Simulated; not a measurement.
# O6Sr2ReDy, r2SCAN: a self-consistent calculation at fixed positions

Program: an electronic-structure code (development build), plane waves with its own PAW datasets. The cell matches entry 1534230 of the Crystallography Open Database, at 1.020 times its volume per atom.

## Input

Lengths are in Å, energies in eV and positions fractional. Keys for the starting density, mixing and convergence are left out.

```yaml
crystal:
  lattice:
    - [0.0, 4.132582, 4.132582]
    - [4.132582, 0.0, 4.132582]
    - [4.132582, 4.132582, 0.0]
  atoms:
    - { symbol: O, position: [0.75, 0.25, 0.25] }
    - { symbol: O, position: [0.25, 0.75, 0.25] }
    - { symbol: O, position: [0.25, 0.75, 0.75] }
    - { symbol: O, position: [0.75, 0.25, 0.75] }
    - { symbol: O, position: [0.25, 0.25, 0.75] }
    - { symbol: O, position: [0.75, 0.75, 0.25] }
    - { symbol: Sr, position: [0.25, 0.25, 0.25] }
    - { symbol: Sr, position: [0.75, 0.75, 0.75] }
    - { symbol: Re, position: [0.0, 0.0, 0.0] }
    - { symbol: Dy, position: [0.5, 0.5, 0.5] }
kpoints:
  mp_grid: { grid: [4, 4, 4], shift: [0.0, 0.0, 0.0] }
magnetization:
  spin_polarized: false
scf:
  occupations: { method: fermi_dirac, width: 0.0192 }
  lower_state_search: standard
hamiltonian:
  pseudopotentials: { kind: paw }
  xc: r2scan
basis:
  ecutwfc: 500
```

## Result

- Free energy: -32026.2876 eV per cell, -3202.6288 eV per atom (its zero depends on the PAW datasets)
- Energy extrapolated to zero smearing: -32026.2818 eV per cell
- Valence electrons: 91
- k-points at the start of the run: 36 (the crystal's symmetry wasn't imposed)
- Spin: not polarised

Electrons near each atom are the smooth valence density's integral over a sphere (radii in Å: O 0.95, Sr 1.40, Re 1.40, Dy 1.40). The spheres may overlap, only waves up to 11 Å⁻¹ are summed, and the values aren't ionic charges.

| Atom | Electrons |
|---|---|
| O 1 | 5.72 |
| O 2 | 5.72 |
| O 3 | 5.72 |
| O 4 | 5.72 |
| O 5 | 5.72 |
| O 6 | 5.72 |
| Sr 7 | 7.93 |
| Sr 8 | 7.93 |
| Re 9 | 13.72 |
| Dy 10 | 18.70 |

Long-wave Fourier components of the smooth valence density, as the integral over the cell of the density times exp(-iG·r), in electrons:

| h k l | d, Å | Re | Im |
|---|---|---|---|
| 0 0 1 | 4.772 | -4.80 | 0.00 |
| 0 1 0 | 4.772 | -4.81 | 0.00 |
| 1 0 0 | 4.772 | -4.80 | 0.00 |
| 1 1 1 | 4.772 | -4.80 | 0.00 |
| 0 1 1 | 4.133 | 23.7 | 0.00 |
| 1 0 1 | 4.133 | 23.7 | 0.00 |
| 1 1 0 | 4.133 | 23.7 | 0.00 |
| 0 1 -1 | 2.922 | 20.2 | 0.00 |
| 1 0 -1 | 2.922 | 20.2 | 0.00 |
| 1 1 2 | 2.922 | 20.2 | 0.00 |
| 1 -1 0 | 2.922 | 20.2 | 0.00 |
| 1 2 1 | 2.922 | 20.2 | 0.00 |
| 2 1 1 | 2.922 | 20.2 | 0.00 |
| 0 1 2 | 2.492 | -4.33 | 0.00 |

This state isn't known to be the ground state. Spin polarisation was switched off, and a magnetic state may lie much lower.
